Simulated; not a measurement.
# SrVO3, HSE06: a self-consistent calculation at fixed positions

Program: an electronic-structure code (development build), plane waves with its own PAW datasets. The cell is a known structure type with other elements put in, at an estimated volume. It was generated, and needn't be a real material.

## Input

Lengths are in Å, energies in eV and positions fractional. Keys for the starting density, mixing and convergence are left out.

```yaml
crystal:
  lattice:
    - [3.921575, 0.0, 0.0]
    - [0.0, 3.921575, 0.0]
    - [0.0, 0.0, 3.921575]
  atoms:
    - { symbol: Sr, position: [0.5, 0.5, 0.5] }
    - { symbol: V, position: [0.0, 0.0, 0.0], spin: 2.0 }
    - { symbol: O, position: [0.5, 0.0, 0.0] }
    - { symbol: O, position: [0.0, 0.5, 0.0] }
    - { symbol: O, position: [0.0, 0.0, 0.5] }
kpoints:
  mp_grid: { grid: [5, 5, 5], shift: [0, 0, 0] }
magnetization:
  spin_polarized: true
scf:
  occupations: { method: fermi_dirac }
hamiltonian:
  pseudopotentials: { kind: paw }
  xc: hse06
basis:
  ecutwfc: 420
```

## Result

- Free energy: -8165.5993 eV per cell, -1633.1199 eV per atom (its zero depends on the PAW datasets)
- Energy extrapolated to zero smearing: -8165.5870 eV per cell
- Valence electrons: 41
- k-points at the start of the run: 10
- Spin: collinear
- Total spin moment of the cell: about 1.0 μB

Electrons near each atom are the smooth valence density's integral over a sphere (radii in Å: Sr 1.40, V 1.40, O 0.95). The spheres may overlap, only waves up to 11 Å⁻¹ are summed, and the values aren't ionic charges. The spin moments are the program's own, from other spheres that don't overlap.

| Atom | Electrons | Spin moment, μB |
|---|---|---|
| Sr 1 | 8.02 | 0.00 |
| V 2 | 13.04 | 0.90 |
| O 3 | 5.73 | -0.06 |
| O 4 | 5.73 | -0.06 |
| O 5 | 5.73 | -0.06 |

Long-wave Fourier components of the smooth valence density, as its integral over the cell times exp(-iG·r), in electrons:

| h k l | d, Å | Re | Im |
|---|---|---|---|
| 0 0 1 | 3.922 | 8.64 | 0.00 |
| 0 1 0 | 3.922 | 8.64 | 0.00 |
| 1 0 0 | 3.922 | 8.64 | 0.00 |
| 0 1 1 | 2.773 | 7.54 | 0.00 |
| 0 1 -1 | 2.773 | 7.54 | 0.00 |
| 1 0 1 | 2.773 | 7.54 | 0.00 |
| 1 0 -1 | 2.773 | 7.54 | 0.00 |
| 1 1 0 | 2.773 | 7.54 | 0.00 |
| 1 -1 0 | 2.773 | 7.54 | 0.00 |
| 1 1 1 | 2.264 | -7.29 | 0.00 |
| 1 1 -1 | 2.264 | -7.29 | 0.00 |
| 1 -1 1 | 2.264 | -7.29 | 0.00 |
| 1 -1 -1 | 2.264 | -7.29 | 0.00 |
| 0 0 2 | 1.961 | 16.5 | 0.00 |

A later search on this cell and these settings reached a state 54 meV per atom lower, so the state above isn't the ground state. A hybrid can settle in a wrong state on a partly filled d or f shell, so these values are doubtful.
